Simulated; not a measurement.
# Yb2F4P4, PBE: a self-consistent calculation at fixed positions

Program: an electronic-structure code (development build), plane waves with its own PAW datasets. The cell is a known structure type with other elements put in, then strained and with its atoms displaced. It was generated, and needn't be a real material.

## Input

Lengths are in Å, energies in eV and positions fractional. Keys for the starting density, mixing and convergence are left out.

```yaml
crystal:
  lattice:
    - [1.638431, 3.151104, 0.080164]
    - [-1.993559, 3.356137, 0.124602]
    - [-0.193313, 0.514291, 15.604994]
  atoms:
    - { symbol: Yb, position: [0.036699, 0.974298, 0.510363] }
    - { symbol: Yb, position: [0.967418, 0.994594, 0.020885] }
    - { symbol: F, position: [0.664519, 0.745666, 0.329992] }
    - { symbol: F, position: [0.301644, 0.400283, 0.823917] }
    - { symbol: F, position: [0.687222, 0.588997, 0.17838] }
    - { symbol: F, position: [0.328084, 0.277949, 0.68662] }
    - { symbol: P, position: [0.504041, 0.150932, 0.378669] }
    - { symbol: P, position: [0.671482, 0.621347, 0.877326] }
    - { symbol: P, position: [0.237437, 0.412743, 0.108152] }
    - { symbol: P, position: [0.640866, 0.678431, 0.606117] }
kpoints:
  mp_grid: { grid: [6, 5, 2], shift: [0.0, 0.5, 0.5] }
magnetization:
  spin_polarized: false
scf:
  occupations: { method: fermi_dirac }
  lower_state_search: "off"
hamiltonian:
  pseudopotentials: { kind: paw }
  xc: pbe
basis:
  ecutwfc: 420
```

## Result

- Free energy: -33837.8724 eV per cell, -3383.7872 eV per atom (its zero depends on the PAW datasets)
- Energy extrapolated to zero smearing: -33837.7054 eV per cell
- Valence electrons: 96
- k-points at the start of the run: 30
- Spin: not polarised

Electrons near each atom are the smooth valence density's integral over a sphere (radii in Å: Yb 1.40, F 0.96, P 1.39). The spheres may overlap, only waves up to 11 Å⁻¹ are summed, and the values aren't ionic charges.

| Atom | Electrons |
|---|---|
| Yb 1 | 22.35 |
| Yb 2 | 22.34 |
| F 3 | 6.77 |
| F 4 | 6.58 |
| F 5 | 6.60 |
| F 6 | 6.54 |
| P 7 | 5.30 |
| P 8 | 4.01 |
| P 9 | 4.62 |
| P 10 | 4.29 |

Long-wave Fourier components of the smooth valence density, as its integral over the cell times exp(-iG·r), in electrons:

| h k l | d, Å | Re | Im |
|---|---|---|---|
| 0 0 1 | 15.579 | -0.13 | -1.28 |
| 0 0 2 | 7.789 | 29.3 | -7.66 |
| 0 0 3 | 5.193 | -1.55 | -5.68 |
| 0 0 4 | 3.895 | 18.8 | -15.5 |
| 0 1 0 | 3.314 | 21.1 | 3.52 |
| 0 1 1 | 3.275 | 5.57 | -5.85 |
| 1 1 0 | 3.234 | 18.3 | 2.77 |
| 0 1 -1 | 3.209 | -17.9 | -0.20 |
| 1 1 1 | 3.206 | -8.01 | 4.34 |
| 1 1 -1 | 3.127 | 13.0 | 6.46 |
| 0 0 5 | 3.116 | -2.49 | -2.85 |
| 0 1 2 | 3.106 | 36.3 | 0.60 |
| 1 1 2 | 3.055 | 35.9 | -5.44 |
| 1 0 0 | 3.018 | 19.5 | 0.40 |

This state isn't known to be the ground state.
